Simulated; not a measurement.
# Mo2O8Cl2Fe2, a composed functional: a self-consistent calculation at fixed positions

Program: an electronic-structure code (development build), plane waves with its own PAW datasets. The cell is strained, with displaced atoms. It was generated, and needn't be a real material.

## Input

Lengths are in Å, energies in eV and positions fractional. Keys for the starting density, mixing and convergence are left out.

```yaml
crystal:
  lattice:
    - [6.951836, -0.074654, -0.143331]
    - [-0.074654, 6.701808, -0.133656]
    - [-0.109107, -0.101742, 5.344376]
  atoms:
    - { symbol: Mo, position: [0.746206, 0.255301, 0.998013] }
    - { symbol: Mo, position: [0.248717, 0.748193, 0.998561] }
    - { symbol: O, position: [0.249669, 0.958651, 0.199715] }
    - { symbol: O, position: [0.537962, 0.249465, 0.204949] }
    - { symbol: O, position: [0.248882, 0.544827, 0.211281] }
    - { symbol: O, position: [0.960477, 0.253518, 0.200831] }
    - { symbol: O, position: [0.749468, 0.04118, 0.787828] }
    - { symbol: O, position: [0.038106, 0.750914, 0.802485] }
    - { symbol: O, position: [0.753233, 0.45976, 0.79745] }
    - { symbol: O, position: [0.46334, 0.746498, 0.797598] }
    - { symbol: Cl, position: [0.249505, 0.245913, 0.721443] }
    - { symbol: Cl, position: [0.748046, 0.748785, 0.298214] }
    - { symbol: Fe, position: [0.251684, 0.249666, 0.269382] }
    - { symbol: Fe, position: [0.749194, 0.74831, 0.728135] }
kpoints:
  mp_grid: { grid: [3, 3, 4], shift: [0.5, 0.5, 0.5] }
magnetization:
  spin_polarized: false
scf:
  occupations: { method: fermi_dirac }
  lower_state_search: "off"
hamiltonian:
  pseudopotentials: { kind: paw }
  xc: { exchange: r2scan, correlation: pbe }
basis:
  ecutwfc: 500
```

## Result

- Free energy: -25618.7120 eV per cell, -1829.9080 eV per atom (its zero depends on the PAW datasets)
- Energy extrapolated to zero smearing: -25618.5004 eV per cell
- Valence electrons: 122
- k-points at the start of the run: 18
- Spin: not polarised

Electrons near each atom are the smooth valence density's integral over a sphere (radii in Å: Mo 1.40, O 0.95, Cl 1.28, Fe 1.40). The spheres may overlap, only waves up to 11 Å⁻¹ are summed, and the values aren't ionic charges.

| Atom | Electrons |
|---|---|
| Mo 1 | 13.86 |
| Mo 2 | 13.99 |
| O 3 | 5.79 |
| O 4 | 5.66 |
| O 5 | 5.71 |
| O 6 | 5.70 |
| O 7 | 5.73 |
| O 8 | 5.75 |
| O 9 | 5.75 |
| O 10 | 5.65 |
| Cl 11 | 6.16 |
| Cl 12 | 6.18 |
| Fe 13 | 15.45 |
| Fe 14 | 15.57 |

Long-wave Fourier components of the smooth valence density, as its integral over the cell times exp(-iG·r), in electrons:

| h k l | d, Å | Re | Im |
|---|---|---|---|
| 1 0 0 | 6.946 | -0.37 | 0.07 |
| 0 1 0 | 6.697 | -0.72 | 0.16 |
| 0 0 1 | 5.338 | 27.9 | 0.36 |
| 1 -1 0 | 4.878 | 6.00 | -0.91 |
| 1 1 0 | 4.766 | -6.23 | -0.30 |
| 1 0 -1 | 4.320 | 31.8 | -1.14 |
| 0 1 -1 | 4.257 | 30.4 | -0.73 |
| 1 0 1 | 4.150 | -31.2 | -0.79 |
| 0 1 1 | 4.096 | -30.9 | -0.37 |
| 1 1 -1 | 3.660 | 25.2 | -0.46 |
| 1 -1 -1 | 3.601 | -25.3 | -1.39 |
| 1 -1 1 | 3.600 | -25.6 | -0.74 |
| 2 0 0 | 3.473 | -51.2 | -0.44 |
| 1 1 1 | 3.459 | 25.2 | -0.45 |

This state isn't known to be the ground state.
